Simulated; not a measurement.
# Si4C4, PBE: a self-consistent calculation at fixed positions

Program: an electronic-structure code (development build), plane waves with its own PAW datasets. The cell is strained, with displaced atoms. It was generated, and needn't be a real material.

## Input

Lengths are in Å, energies in eV and positions fractional. Keys for the starting density, mixing and convergence are left out.

```yaml
crystal:
  lattice:
    - [-2.16097, 5.6e-05, 2.160894]
    - [2.160988, -4.321907, 2.1608]
    - [2.160926, 4.321958, 2.160963]
  atoms:
    - { symbol: Si, position: [0.993056, 0.009728, 0.989083] }
    - { symbol: Si, position: [0.987234, 0.507279, 0.497938] }
    - { symbol: Si, position: [0.47781, 0.01162, 0.509723] }
    - { symbol: Si, position: [0.461623, 0.491509, 0.985443] }
    - { symbol: C, position: [0.952105, 0.12198, 0.384794] }
    - { symbol: C, position: [0.974232, 0.62437, 0.889136] }
    - { symbol: C, position: [0.523593, 0.127907, 0.870271] }
    - { symbol: C, position: [0.491881, 0.615654, 0.394717] }
kpoints:
  mp_grid: { grid: [6, 4, 4], shift: [0.0, 0.0, 0.0] }
magnetization:
  spin_polarized: false
scf:
  occupations: { method: fermi_dirac, width: 0.0215 }
  lower_state_search: "off"
hamiltonian:
  pseudopotentials: { kind: paw }
  xc: pbe
basis:
  ecutwfc: 420
```

## Result

- Free energy: -3547.4585 eV per cell, -443.4323 eV per atom (its zero depends on the PAW datasets)
- Energy extrapolated to zero smearing: -3547.4585 eV per cell
- Valence electrons: 32
- k-points at the start of the run: 52
- Spin: not polarised

Electrons near each atom are the smooth valence density's integral over a sphere (radii in Å: Si 1.40, C 1.06). The spheres may overlap, only waves up to 11 Å⁻¹ are summed, and the values aren't ionic charges.

| Atom | Electrons |
|---|---|
| Si 1 | 4.50 |
| Si 2 | 4.77 |
| Si 3 | 4.74 |
| Si 4 | 4.65 |
| C 5 | 4.25 |
| C 6 | 4.28 |
| C 7 | 4.44 |
| C 8 | 4.28 |

Long-wave Fourier components of the smooth valence density, as its integral over the cell times exp(-iG·r), in electrons:

| h k l | d, Å | Re | Im |
|---|---|---|---|
| 0 0 1 | 4.990 | -0.36 | 0.79 |
| 0 1 0 | 4.990 | -0.19 | -0.47 |
| 0 1 -1 | 4.322 | -0.15 | -0.22 |
| 1 0 0 | 3.056 | -0.12 | 1.20 |
| 0 1 1 | 3.056 | 0.05 | 0.16 |
| 1 -1 0 | 2.606 | -0.46 | 0.29 |
| 0 1 -2 | 2.606 | -0.77 | 0.58 |
| 1 0 -1 | 2.606 | 0.41 | 0.32 |
| 0 2 -1 | 2.606 | -0.58 | 0.41 |
| 1 0 1 | 2.606 | 0.25 | -0.31 |
| 1 1 0 | 2.606 | 0.57 | 0.85 |
| 1 -1 1 | 2.495 | 2.20 | -7.79 |
| 0 0 2 | 2.495 | 3.16 | 8.20 |
| 0 2 0 | 2.495 | 2.42 | -8.34 |

This state isn't known to be the ground state.
